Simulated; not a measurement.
# Co3Ta, PBE with spin-orbit coupling: a self-consistent calculation at fixed positions

Program: an electronic-structure code (development build), plane waves with its own PAW datasets. The cell is a known structure type with other elements put in, at an estimated volume. It was generated, and needn't be a real material.

## Input

Lengths are in Å, energies in eV and positions fractional. Keys for the starting density, mixing and convergence are left out.

```yaml
crystal:
  lattice:
    - [0.0, 3.601733, 0.0]
    - [3.601733, 0.0, 0.0]
    - [1.800867, 1.800867, -3.701533]
  atoms:
    - { symbol: Co, position: [0.75, 0.25, 0.5], spin: 1.72, spin_axis: [-0.59671, 0.1872, 0.78032] }
    - { symbol: Co, position: [0.25, 0.75, 0.5], spin: 1.72, spin_axis: [0.54514, 0.61515, -0.56957] }
    - { symbol: Ta, position: [0.0, 0.0, 0.0] }
    - { symbol: Co, position: [0.5, 0.5, 0.0], spin: 1.72, spin_axis: [0.30902, 0.79946, 0.51514] }
kpoints:
  mp_grid: { grid: [6, 6, 5], shift: [0.5, 0.5, 0.0] }
magnetization:
  noncollinear: true
  spin_orbit: true
scf:
  occupations: { method: fermi_dirac, width: 0.0397 }
hamiltonian:
  pseudopotentials: { kind: paw_fr }
  xc: pbe
basis:
  ecutwfc: 420
```

## Result

The moments were held by a constraint that the input above leaves out: spin_locking {"lock_directions": true}.

- Free energy: -25334.5983 eV per cell, -6333.6496 eV per atom (its zero depends on the PAW datasets)
- Energy extrapolated to zero smearing: -25334.5843 eV per cell
- Valence electrons: 64
- k-points at the start of the run: 180
- Spin: spinor wavefunctions
- Total spin moment of the cell: about (0.2, 0.7, 0.4) μB

Electrons near each atom are the smooth valence density's integral over a sphere (radii in Å: Co 1.39, Ta 1.40). The spheres may overlap, only waves up to 11 Å⁻¹ are summed, and the values aren't ionic charges. The spin moments are the program's own, under a smooth weight round each atom that overlaps its neighbours', so an atom can show some of a neighbour's spin and they needn't add up to the total.

| Atom | Electrons | Spin moment (x, y, z), μB |
|---|---|---|
| Co 1 | 17.12 | -0.08, 0.03, 0.10 |
| Co 2 | 17.12 | 0.08, 0.09, -0.08 |
| Ta 3 | 11.58 | -0.01, -0.03, -0.01 |
| Co 4 | 17.13 | 0.23, 0.60, 0.39 |

Long-wave Fourier components of the smooth valence density, as the integral over the cell of the density times exp(-iG·r), in electrons:

| h k l | d, Å | Re | Im |
|---|---|---|---|
| 0 0 1 | 3.701 | -5.77 | 0.00 |
| 0 1 1 | 3.239 | -5.93 | 0.00 |
| 1 0 1 | 3.239 | -5.93 | 0.00 |
| 0 1 0 | 3.239 | -5.93 | 0.00 |
| 1 0 0 | 3.239 | -5.93 | 0.00 |
| 1 -1 0 | 2.547 | -6.19 | 0.00 |
| 1 1 1 | 2.547 | -6.19 | 0.00 |
| 1 1 2 | 2.098 | 33.5 | 0.00 |
| 1 -1 1 | 2.098 | 33.5 | 0.00 |
| 1 -1 -1 | 2.098 | 33.5 | 0.00 |
| 1 1 0 | 2.098 | 33.5 | 0.00 |
| 0 1 2 | 2.036 | -6.14 | 0.00 |
| 1 0 2 | 2.036 | -6.14 | 0.00 |
| 0 1 -1 | 2.036 | -6.14 | 0.00 |
